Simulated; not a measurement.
# CuSbO4, a composed functional: a self-consistent calculation at fixed positions

Program: an electronic-structure code (development build), plane waves with its own PAW datasets. The cell is a known structure type with other elements put in, at an estimated volume. It was generated, and needn't be a real material.

## Input

Lengths are in Å, energies in eV and positions fractional. Keys for the starting density, mixing and convergence are left out.

```yaml
crystal:
  lattice:
    - [-2.518565, 2.518565, 3.412913]
    - [2.518565, -2.518565, 3.412913]
    - [2.518565, 2.518565, -3.412913]
  atoms:
    - { symbol: Cu, position: [0.0, 0.0, 0.0], spin: 1.0 }
    - { symbol: Sb, position: [0.25, 0.75, 0.5] }
    - { symbol: O, position: [0.389, 0.35, 0.503] }
    - { symbol: O, position: [0.65, 0.153, 0.039] }
    - { symbol: O, position: [0.847, 0.886, 0.497] }
    - { symbol: O, position: [0.114, 0.611, 0.961] }
kpoints:
  mp_grid: { grid: [5, 5, 5], shift: [0, 0, 0] }
magnetization:
  spin_polarized: true
scf:
  occupations: { method: gaussian, width: 0.03 }
hamiltonian:
  pseudopotentials: { kind: paw }
  xc:
    exchange: hjs_pbesol
    correlation: pbesol
    exx: { coeff: 0.179, omega: 0.159 }
basis:
  ecutwfc: 420
```

## Result

- Free energy: -15259.8438 eV per cell, -2543.3073 eV per atom (its zero depends on the PAW datasets)
- Energy extrapolated to zero smearing: -15259.8438 eV per cell
- Valence electrons: 58
- k-points at the start of the run: 21
- Spin: collinear
- Total spin moment of the cell: about 2.0 μB

Electrons near each atom are the smooth valence density's integral over a sphere (radii in Å: Cu 1.40, Sb 1.40, O 0.95). The spheres may overlap, only waves up to 11 Å⁻¹ are summed, and the values aren't ionic charges. The spin moments are the program's own, from other spheres that don't overlap.

| Atom | Electrons | Spin moment, μB |
|---|---|---|
| Cu 1 | 18.89 | 0.82 |
| Sb 2 | 12.97 | -0.02 |
| O 3 | 5.48 | 0.19 |
| O 4 | 5.45 | 0.39 |
| O 5 | 5.48 | 0.19 |
| O 6 | 5.45 | 0.39 |

Long-wave Fourier components of the smooth valence density, as its integral over the cell times exp(-iG·r), in electrons:

| h k l | d, Å | Re | Im |
|---|---|---|---|
| 0 1 0 | 4.053 | 15.8 | 8.79 |
| 0 1 -1 | 4.053 | 15.8 | -8.77 |
| 1 0 0 | 4.053 | 15.8 | -8.77 |
| 1 0 -1 | 4.053 | 15.8 | 8.79 |
| 0 0 1 | 3.562 | 5.29 | 0.00 |
| 1 -1 0 | 3.562 | 5.44 | 0.00 |
| 1 1 -1 | 3.413 | 7.21 | -0.09 |
| 1 -1 1 | 2.519 | 5.73 | 0.00 |
| 1 -1 -1 | 2.519 | 5.77 | 0.00 |
| 0 2 -1 | 2.464 | 20.5 | -14.8 |
| 1 1 0 | 2.464 | 20.5 | 14.7 |
| 1 1 -2 | 2.464 | 20.5 | 14.7 |
| 2 0 -1 | 2.464 | 20.5 | -14.8 |
| 0 1 1 | 2.139 | 9.91 | -7.51 |

This state isn't known to be the ground state.
